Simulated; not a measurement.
# I6PdRb2, a composed functional: a self-consistent calculation at fixed positions

Program: an electronic-structure code (development build), plane waves with its own PAW datasets. The cell matches entry 1526585 of the Crystallography Open Database, at 1.033 times its volume per atom.

## Input

Lengths are in Å, energies in eV and positions fractional. Keys for the starting density, mixing and convergence are left out.

```yaml
crystal:
  lattice:
    - [0.0, 5.653706, 5.653706]
    - [5.653706, 0.0, 5.653706]
    - [5.653706, 5.653706, 0.0]
  atoms:
    - { symbol: I, position: [0.762, 0.238, 0.238] }
    - { symbol: I, position: [0.238, 0.762, 0.238] }
    - { symbol: I, position: [0.238, 0.762, 0.762] }
    - { symbol: I, position: [0.762, 0.238, 0.762] }
    - { symbol: I, position: [0.238, 0.238, 0.762] }
    - { symbol: I, position: [0.762, 0.762, 0.238] }
    - { symbol: Pd, position: [0.0, 0.0, 0.0] }
    - { symbol: Rb, position: [0.25, 0.25, 0.25] }
    - { symbol: Rb, position: [0.75, 0.75, 0.75] }
kpoints:
  mp_grid: { grid: [3, 3, 3], shift: [0.0, 0.0, 0.0] }
magnetization:
  spin_polarized: false
scf:
  occupations: { method: fermi_dirac, width: 0.0209 }
  lower_state_search: "off"
hamiltonian:
  pseudopotentials: { kind: paw }
  xc: { exchange: { rpw86: 0.64, slater: 0.36 }, correlation: pbe }
basis:
  ecutwfc: 420
```

## Result

- Free energy: -58234.2690 eV per cell, -6470.4743 eV per atom (its zero depends on the PAW datasets)
- Energy extrapolated to zero smearing: -58234.2683 eV per cell
- Valence electrons: 138
- k-points at the start of the run: 4
- Spin: not polarised

Electrons near each atom are the smooth valence density's integral over a sphere (radii in Å: I 1.40, Pd 1.40, Rb 1.40). The spheres may overlap, only waves up to 11 Å⁻¹ are summed, and the values aren't ionic charges.

| Atom | Electrons |
|---|---|
| I 1 | 15.06 |
| I 2 | 15.06 |
| I 3 | 15.06 |
| I 4 | 15.06 |
| I 5 | 15.06 |
| I 6 | 15.06 |
| Pd 7 | 17.28 |
| Rb 8 | 7.43 |
| Rb 9 | 7.43 |

Long-wave Fourier components of the smooth valence density, as its integral over the cell times exp(-iG·r), in electrons:

| h k l | d, Å | Re | Im |
|---|---|---|---|
| 0 0 1 | 6.528 | 23.0 | 0.00 |
| 0 1 0 | 6.528 | 23.0 | 0.00 |
| 1 0 0 | 6.528 | 23.0 | 0.00 |
| 1 1 1 | 6.528 | 23.0 | 0.00 |
| 0 1 1 | 5.654 | 30.9 | 0.00 |
| 1 0 1 | 5.654 | 30.9 | 0.00 |
| 1 1 0 | 5.654 | 30.9 | 0.00 |
| 0 1 -1 | 3.998 | 0.43 | 0.00 |
| 1 0 -1 | 3.998 | 0.43 | 0.00 |
| 1 1 2 | 3.998 | 0.43 | 0.00 |
| 1 2 1 | 3.998 | 0.43 | 0.00 |
| 1 -1 0 | 3.998 | 0.43 | 0.00 |
| 2 1 1 | 3.998 | 0.43 | 0.00 |
| 0 1 2 | 3.409 | 11.0 | 0.00 |

This state isn't known to be the ground state.
